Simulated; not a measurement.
# RbPt, r2SCAN: a self-consistent calculation at fixed positions

Program: an electronic-structure code (development build), plane waves with its own PAW datasets. The cell is a known structure type with other elements put in, then strained and with its atoms displaced. It was generated, and needn't be a real material.

## Input

Lengths are in Å, energies in eV and positions fractional. Keys for the starting density, mixing and convergence are left out.

```yaml
crystal:
  lattice:
    - [0.003478, 3.191722, 3.205829]
    - [3.185489, -0.010129, 3.219436]
    - [3.194816, 3.214656, -0.019456]
  atoms:
    - { symbol: Rb, position: [0.015955, 0.985078, 0.999103] }
    - { symbol: Pt, position: [0.50928, 0.438356, 0.540255] }
kpoints:
  mp_grid: { grid: [5, 5, 5], shift: [0.5, 0.5, 0.5] }
magnetization:
  spin_polarized: false
scf:
  occupations: { method: fermi_dirac }
  lower_state_search: "off"
hamiltonian:
  pseudopotentials: { kind: paw }
  xc: r2scan
basis:
  ecutwfc: 500
```

## Result

- Free energy: -15812.6335 eV per cell, -7906.3168 eV per atom (its zero depends on the PAW datasets)
- Energy extrapolated to zero smearing: -15812.5668 eV per cell
- Valence electrons: 27
- k-points at the start of the run: 63
- Spin: not polarised

Electrons near each atom are the smooth valence density's integral over a sphere (radii in Å: Rb 1.40, Pt 1.40). The spheres may overlap, only waves up to 11 Å⁻¹ are summed, and the values aren't ionic charges.

| Atom | Electrons |
|---|---|
| Rb 1 | 7.52 |
| Pt 2 | 16.80 |

Long-wave Fourier components of the smooth valence density, as its integral over the cell times exp(-iG·r), in electrons:

| h k l | d, Å | Re | Im |
|---|---|---|---|
| 0 0 1 | 3.722 | -7.29 | 3.27 |
| 0 1 0 | 3.708 | -6.76 | -4.39 |
| 1 1 1 | 3.692 | -7.64 | -0.98 |
| 1 0 0 | 3.687 | -7.67 | 0.23 |
| 1 1 0 | 3.222 | 15.6 | 3.75 |
| 1 0 1 | 3.208 | 15.6 | -4.00 |
| 0 1 1 | 3.188 | 15.9 | 2.00 |
| 0 1 -1 | 2.285 | 9.00 | 5.01 |
| 1 0 -1 | 2.268 | 10.3 | 1.26 |
| 1 1 2 | 2.266 | 10.3 | -1.38 |
| 1 2 1 | 2.264 | 9.61 | 3.77 |
| 2 1 1 | 2.262 | 10.4 | -0.12 |
| 1 -1 0 | 2.257 | 9.57 | -3.88 |
| 1 1 -1 | 1.948 | -3.45 | -3.41 |

This state isn't known to be the ground state.
